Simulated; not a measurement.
# IHO3, HSE06: a self-consistent calculation at fixed positions

Program: an electronic-structure code (development build), plane waves with its own PAW datasets. The system is an isolated atom, molecule or cluster in a periodic box.

## Input

Lengths are in Å, energies in eV and positions fractional. Keys for the starting density, mixing and convergence are left out.

```yaml
crystal:
  lattice:
    - [11.094977, 0.0, 0.0]
    - [0.0, 11.37511, 0.0]
    - [0.0, 0.0, 11.065078]
  atoms:
    - { symbol: I, position: [0.490195724, 0.483049984, 0.548666] }
    - { symbol: H, position: [0.617555402, 0.439838288, 0.616521984] }
    - { symbol: O, position: [0.430736631, 0.6269738, 0.611939145] }
    - { symbol: O, position: [0.382444598, 0.3730262, 0.562868686] }
    - { symbol: O, position: [0.517354044, 0.510251169, 0.383478016] }
kpoints:
  mp_grid: { grid: [1, 1, 1], shift: [0, 0, 0] }
magnetization:
  spin_polarized: false
scf:
  occupations: { method: fermi_dirac }
hamiltonian:
  pseudopotentials: { kind: paw }
  xc: hse06
basis:
  ecutwfc: 420
```

## Result

- Free energy: -9224.0804 eV per cell, -1844.8161 eV per atom (its zero depends on the PAW datasets)
- Valence electrons: 36
- k-points at the start of the run: 1
- Spin: not polarised

Electrons near each atom are the smooth valence density's integral over a sphere (radii in Å: I 1.40, H 0.66, O 0.95). The spheres may overlap, only waves up to 11 Å⁻¹ are summed, and the values aren't ionic charges.

| Atom | Electrons |
|---|---|
| I 1 | 15.99 |
| H 2 | 0.64 |
| O 3 | 5.52 |
| O 4 | 5.72 |
| O 5 | 5.55 |

Long-wave Fourier components of the smooth valence density, as its integral over the cell times exp(-iG·r), in electrons:

| h k l | d, Å | Re | Im |
|---|---|---|---|
| 0 1 0 | 11.375 | -30.9 | -1.52 |
| 1 0 0 | 11.095 | -32.3 | -6.48 |
| 0 0 1 | 11.065 | -30.3 | 7.41 |
| 1 1 0 | 7.942 | 27.1 | 5.02 |
| 1 -1 0 | 7.942 | 29.2 | 3.68 |
| 0 1 1 | 7.931 | 25.9 | -3.13 |
| 0 1 -1 | 7.931 | 26.3 | 7.34 |
| 1 0 1 | 7.835 | 30.8 | -0.44 |
| 1 0 -1 | 7.835 | 23.6 | 11.7 |
| 1 1 1 | 6.452 | -24.7 | -0.66 |
| 1 1 -1 | 6.452 | -20.4 | -9.55 |
| 1 -1 1 | 6.452 | -28.0 | 1.54 |
| 1 -1 -1 | 6.452 | -22.0 | -6.67 |
| 0 2 0 | 5.688 | 19.3 | 2.66 |

This state isn't known to be the ground state.
